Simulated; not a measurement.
# ReCl3, ωPBEh: a self-consistent calculation at fixed positions

Program: an electronic-structure code (development build), plane waves with its own PAW datasets. The system is an isolated atom, molecule or cluster in a periodic box.

## Input

Lengths are in Å, energies in eV and positions fractional. Keys for the starting density, mixing and convergence are left out.

```yaml
crystal:
  lattice:
    - [12.333501, 0.0, 0.0]
    - [0.0, 11.732934, 0.0]
    - [0.0, 0.0, 12.50835]
  atoms:
    - { symbol: Re, position: [0.55235198, 0.596409249, 0.564511569], spin: 2 }
    - { symbol: Cl, position: [0.560735673, 0.611827431, 0.364109025] }
    - { symbol: Cl, position: [0.63072908, 0.388172569, 0.602771988] }
    - { symbol: Cl, position: [0.36927092, 0.583334935, 0.635890975] }
kpoints:
  mp_grid: { grid: [1, 1, 1], shift: [0, 0, 0] }
magnetization:
  spin_polarized: true
scf:
  occupations: { method: fermi_dirac }
hamiltonian:
  pseudopotentials: { kind: paw }
  xc: wpbeh
basis:
  ecutwfc: 420
```

## Result

- Free energy: -14099.3705 eV per cell, -3524.8426 eV per atom (its zero depends on the PAW datasets)
- Valence electrons: 36
- k-points at the start of the run: 1
- Spin: collinear
- Total spin moment of the cell: about 4.0 μB

Electrons near each atom are the smooth valence density's integral over a sphere (radii in Å: Re 1.40, Cl 1.28). The spheres may overlap, only waves up to 11 Å⁻¹ are summed, and the values aren't ionic charges. The spin moments are the program's own, from other spheres that don't overlap.

| Atom | Electrons | Spin moment, μB |
|---|---|---|
| Re 1 | 12.86 | 2.69 |
| Cl 2 | 6.12 | 0.07 |
| Cl 3 | 6.06 | -0.05 |
| Cl 4 | 6.14 | 0.05 |

Long-wave Fourier components of the smooth valence density, as its integral over the cell times exp(-iG·r), in electrons:

| h k l | d, Å | Re | Im |
|---|---|---|---|
| 0 0 1 | 12.508 | -27.3 | 9.56 |
| 1 0 0 | 12.334 | -28.9 | 7.04 |
| 0 1 0 | 11.733 | -27.8 | 11.2 |
| 1 0 1 | 8.782 | 23.1 | -12.7 |
| 1 0 -1 | 8.782 | 21.3 | 0.21 |
| 0 1 1 | 8.557 | 21.5 | -16.3 |
| 0 1 -1 | 8.557 | 20.8 | -0.62 |
| 1 1 0 | 8.501 | 23.8 | -15.3 |
| 1 -1 0 | 8.501 | 20.8 | 5.43 |
| 1 1 1 | 7.031 | -19.0 | 21.6 |
| 1 1 -1 | 7.031 | -16.8 | 3.37 |
| 1 -1 1 | 7.031 | -17.1 | -1.85 |
| 1 -1 -1 | 7.031 | -15.8 | -5.08 |
| 0 0 2 | 6.254 | 8.57 | -14.6 |

This state isn't known to be the ground state.
